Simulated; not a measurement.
# O2Rb2Hg, r2SCAN: a self-consistent calculation at fixed positions

Program: an electronic-structure code (development build), plane waves with its own PAW datasets. The cell is strained, with displaced atoms. It was generated, and needn't be a real material.

## Input

Lengths are in Å, energies in eV and positions fractional. Keys for the starting density, mixing and convergence are left out.

```yaml
crystal:
  lattice:
    - [-0.092205, 3.978834, 0.11617]
    - [4.002072, -0.092205, 0.018096]
    - [1.923846, 1.743744, -7.069434]
  atoms:
    - { symbol: O, position: [0.128398, 0.156304, 0.72695] }
    - { symbol: O, position: [0.846517, 0.858451, 0.276143] }
    - { symbol: Rb, position: [0.333883, 0.324196, 0.328381] }
    - { symbol: Rb, position: [0.66062, 0.646739, 0.681059] }
    - { symbol: Hg, position: [0.990062, 0.986463, 0.00318] }
kpoints:
  mp_grid: { grid: [5, 5, 3], shift: [0.0, 0.5, 0.5] }
magnetization:
  spin_polarized: false
scf:
  occupations: { method: cold, width: 0.2679 }
  lower_state_search: "off"
hamiltonian:
  pseudopotentials: { kind: paw }
  xc: r2scan
basis:
  ecutwfc: 500
```

## Result

- Free energy: -21521.4012 eV per cell, -4304.2802 eV per atom (its zero depends on the PAW datasets)
- Energy extrapolated to zero smearing: -21521.4012 eV per cell
- Valence electrons: 50
- k-points at the start of the run: 38
- Spin: not polarised

Electrons near each atom are the smooth valence density's integral over a sphere (radii in Å: O 0.95, Rb 1.40, Hg 1.40). The spheres may overlap, only waves up to 11 Å⁻¹ are summed, and the values aren't ionic charges.

| Atom | Electrons |
|---|---|
| O 1 | 5.63 |
| O 2 | 5.64 |
| Rb 3 | 7.51 |
| Rb 4 | 7.51 |
| Hg 5 | 18.91 |

Long-wave Fourier components of the smooth valence density, as the integral over the cell of the density times exp(-iG·r), in electrons:

| h k l | d, Å | Re | Im |
|---|---|---|---|
| 0 0 1 | 7.127 | 9.49 | -0.14 |
| 1 0 0 | 3.883 | 15.7 | 1.34 |
| 0 1 0 | 3.861 | 15.2 | 0.45 |
| 0 1 1 | 3.839 | 16.4 | 0.21 |
| 1 0 1 | 3.770 | 15.7 | 1.17 |
| 0 0 2 | 3.564 | -1.86 | 0.00 |
| 1 0 -1 | 3.137 | 13.6 | 0.76 |
| 0 1 -1 | 3.076 | 13.0 | 2.67 |
| 0 1 2 | 3.043 | 13.6 | 1.33 |
| 1 0 2 | 2.964 | 13.0 | -0.51 |
| 1 -1 0 | 2.886 | 28.7 | 0.24 |
| 1 1 1 | 2.754 | 27.3 | 2.24 |
| 1 -1 -1 | 2.707 | 7.13 | 0.00 |
| 1 -1 1 | 2.644 | 6.35 | -0.35 |

This state isn't known to be the ground state.
